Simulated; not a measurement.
# RuAu, PBE: a self-consistent calculation at fixed positions

Program: an electronic-structure code (development build), plane waves with its own PAW datasets. The cell is a known structure type with other elements put in, then strained and with its atoms displaced. It was generated, and needn't be a real material.

## Input

Lengths are in Å, energies in eV and positions fractional. Keys for the starting density, mixing and convergence are left out.

```yaml
crystal:
  lattice:
    - [0.143323, 2.629408, 2.607849]
    - [2.596341, 0.119418, 2.631754]
    - [2.667383, 2.724355, 0.048376]
  atoms:
    - { symbol: Ru, position: [0.046453, 0.996779, 0.952196] }
    - { symbol: Au, position: [0.499431, 0.471436, 0.504054] }
kpoints:
  mp_grid: { grid: [6, 6, 6], shift: [0.5, 0.0, 0.5] }
magnetization:
  spin_polarized: false
scf:
  occupations: { method: fermi_dirac }
  lower_state_search: "off"
hamiltonian:
  pseudopotentials: { kind: paw }
  xc: pbe
basis:
  ecutwfc: 420
```

## Result

- Free energy: -19025.3648 eV per cell, -9512.6824 eV per atom (its zero depends on the PAW datasets)
- Energy extrapolated to zero smearing: -19025.2954 eV per cell
- Valence electrons: 35
- k-points at the start of the run: 108
- Spin: not polarised

Electrons near each atom are the smooth valence density's integral over a sphere (radii in Å: Ru 1.40, Au 1.40). The spheres may overlap, only waves up to 11 Å⁻¹ are summed, and the values aren't ionic charges.

| Atom | Electrons |
|---|---|
| Ru 1 | 15.17 |
| Au 2 | 18.14 |

Long-wave Fourier components of the smooth valence density, as its integral over the cell times exp(-iG·r), in electrons:

| h k l | d, Å | Re | Im |
|---|---|---|---|
| 1 1 1 | 3.111 | -1.94 | -1.61 |
| 0 0 1 | 3.034 | -2.48 | 3.19 |
| 0 1 0 | 2.925 | -1.80 | -1.86 |
| 1 0 0 | 2.888 | -2.36 | -2.73 |
| 1 0 1 | 2.610 | 18.5 | -0.15 |
| 1 1 0 | 2.595 | 17.9 | -0.39 |
| 0 1 1 | 2.553 | 17.5 | 4.07 |
| 1 1 2 | 1.905 | 11.5 | 2.58 |
| 2 1 1 | 1.847 | 10.9 | -0.34 |
| 1 2 1 | 1.845 | 10.8 | 2.25 |
| 0 1 -1 | 1.833 | 10.7 | -0.16 |
| 1 0 -1 | 1.795 | 9.70 | -2.50 |
| 1 -1 0 | 1.754 | 9.75 | -2.36 |
| 2 1 2 | 1.615 | -0.72 | -0.51 |

This state isn't known to be the ground state.
